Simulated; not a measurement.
# ReF5, LDA: a self-consistent calculation at fixed positions

Program: an electronic-structure code (development build), plane waves with its own PAW datasets. The system is an isolated atom, molecule or cluster in a periodic box.

## Input

Lengths are in Å, energies in eV and positions fractional. Keys for the starting density, mixing and convergence are left out.

```yaml
crystal:
  lattice:
    - [14.679006, 0.0, 0.0]
    - [0.0, 14.942431, 0.0]
    - [0.0, 0.0, 14.414996]
  atoms:
    - { symbol: Re, position: [0.498712119, 0.519127168, 0.492984868] }
    - { symbol: F, position: [0.437969463, 0.60713889, 0.42069139] }
    - { symbol: F, position: [0.580397853, 0.554848462, 0.592764363] }
    - { symbol: F, position: [0.480559027, 0.39286111, 0.465161228] }
    - { symbol: F, position: [0.600088715, 0.522550185, 0.407235637] }
    - { symbol: F, position: [0.399911285, 0.512903516, 0.579680072] }
kpoints:
  mp_grid: { grid: [1, 1, 1], shift: [0.0, 0.0, 0.0] }
magnetization:
  spin_polarized: false
scf:
  occupations: { method: fermi_dirac }
  lower_state_search: "off"
hamiltonian:
  pseudopotentials: { kind: paw }
  xc: lda
basis:
  ecutwfc: 420
```

## Result

- Free energy: -14571.7873 eV per cell, -2428.6312 eV per atom (its zero depends on the PAW datasets)
- Energy extrapolated to zero smearing: -14571.6300 eV per cell
- Valence electrons: 50
- k-points at the start of the run: 1
- Spin: not polarised

Electrons near each atom are the smooth valence density's integral over a sphere (radii in Å: Re 1.40, F 0.96). The spheres may overlap, only waves up to 11 Å⁻¹ are summed, and the values aren't ionic charges.

| Atom | Electrons |
|---|---|
| Re 1 | 13.95 |
| F 2 | 6.62 |
| F 3 | 6.60 |
| F 4 | 6.60 |
| F 5 | 6.64 |
| F 6 | 6.65 |

Long-wave Fourier components of the smooth valence density, as its integral over the cell times exp(-iG·r), in electrons:

| h k l | d, Å | Re | Im |
|---|---|---|---|
| 0 1 0 | 14.942 | -45.5 | 5.61 |
| 1 0 0 | 14.679 | -45.0 | -0.22 |
| 0 0 1 | 14.415 | -44.9 | -2.12 |
| 1 1 0 | 10.472 | 40.5 | -4.94 |
| 1 -1 0 | 10.472 | 41.0 | 4.30 |
| 0 1 1 | 10.374 | 41.0 | -3.23 |
| 0 1 -1 | 10.374 | 40.6 | -5.69 |
| 1 0 1 | 10.285 | 41.5 | 2.83 |
| 1 0 -1 | 10.285 | 39.6 | -1.60 |
| 1 1 1 | 8.472 | -38.1 | 1.36 |
| 1 1 -1 | 8.472 | -35.0 | 5.69 |
| 1 -1 1 | 8.472 | -38.2 | -4.29 |
| 1 -1 -1 | 8.472 | -35.7 | -3.19 |
| 0 2 0 | 7.471 | 34.0 | -10.4 |

This state isn't known to be the ground state.
